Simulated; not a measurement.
# Be10Co2, a composed functional: a self-consistent calculation at fixed positions

Program: an electronic-structure code (development build), plane waves with its own PAW datasets. The cell is a crystal's, with a point defect. It was generated, and needn't be a real material.

## Input

Lengths are in Å, energies in eV and positions fractional. Keys for the starting density, mixing and convergence are left out.

```yaml
crystal:
  lattice:
    - [6.124356, 0.072776, -0.035948]
    - [-2.999152, 5.746997, 0.086876]
    - [-0.017816, 0.039431, 3.317115]
  atoms:
    - { symbol: Be, position: [0.996181, 0.00075, 0.017213] }
    - { symbol: Be, position: [0.329044, 0.660344, 0.992348] }
    - { symbol: Co, position: [0.665855, 0.328937, 0.990805] }
    - { symbol: Be, position: [0.494516, 0.997434, 0.983788] }
    - { symbol: Be, position: [0.498837, 0.495151, 0.009845] }
    - { symbol: Be, position: [0.006305, 0.510979, 0.995707] }
    - { symbol: Be, position: [0.221847, 0.431074, 0.493056] }
    - { symbol: Co, position: [0.791219, 0.224345, 0.513621] }
    - { symbol: Be, position: [0.571659, 0.777473, 0.50442] }
    - { symbol: Be, position: [0.78456, 0.572002, 0.492883] }
    - { symbol: Be, position: [0.209631, 0.784435, 0.501802] }
    - { symbol: Be, position: [0.432561, 0.214812, 0.507825] }
kpoints:
  mp_grid: { grid: [4, 3, 5], shift: [0.5, 0.0, 0.0] }
magnetization:
  spin_polarized: false
scf:
  occupations: { method: fermi_dirac, width: 0.0646 }
  lower_state_search: "off"
hamiltonian:
  pseudopotentials: { kind: paw }
  xc:
    exchange: { pbe: { weight: 1.0, kappa: 0.872, mu: 0.2228 } }
    correlation: pbesol
basis:
  ecutwfc: 420
```

## Result

- Free energy: -11192.6441 eV per cell, -932.7203 eV per atom (its zero depends on the PAW datasets)
- Energy extrapolated to zero smearing: -11192.6039 eV per cell
- Valence electrons: 54
- k-points at the start of the run: 30
- Spin: not polarised

Electrons near each atom are the smooth valence density's integral over a sphere (radii in Å: Be 1.31, Co 1.39). The spheres may overlap, only waves up to 11 Å⁻¹ are summed, and the values aren't ionic charges.

| Atom | Electrons |
|---|---|
| Be 1 | 1.16 |
| Be 2 | 3.02 |
| Co 3 | 18.41 |
| Be 4 | 2.56 |
| Be 5 | 3.03 |
| Be 6 | 2.82 |
| Be 7 | 2.13 |
| Co 8 | 17.43 |
| Be 9 | 2.06 |
| Be 10 | 2.31 |
| Be 11 | 2.07 |
| Be 12 | 2.44 |

Long-wave Fourier components of the smooth valence density, as its integral over the cell times exp(-iG·r), in electrons:

| h k l | d, Å | Re | Im |
|---|---|---|---|
| 0 1 0 | 5.781 | -7.69 | -26.2 |
| 1 0 0 | 5.463 | -6.36 | 25.5 |
| 1 -1 0 | 5.360 | -22.7 | -6.30 |
| 0 0 1 | 3.316 | 0.21 | 1.95 |
| 1 1 0 | 3.296 | 26.2 | -0.64 |
| 1 -2 0 | 3.228 | 6.79 | -11.0 |
| 2 -1 0 | 3.061 | 5.57 | -9.48 |
| 0 1 1 | 2.907 | -6.20 | 1.21 |
| 0 2 0 | 2.890 | -17.5 | 6.01 |
| 1 -1 -1 | 2.848 | 4.12 | -13.2 |
| 0 1 -1 | 2.847 | -9.44 | 1.38 |
| 1 0 1 | 2.836 | -10.8 | -1.52 |
| 1 0 -1 | 2.834 | -7.64 | -1.10 |
| 1 -1 1 | 2.794 | 4.43 | -16.1 |

This state isn't known to be the ground state.
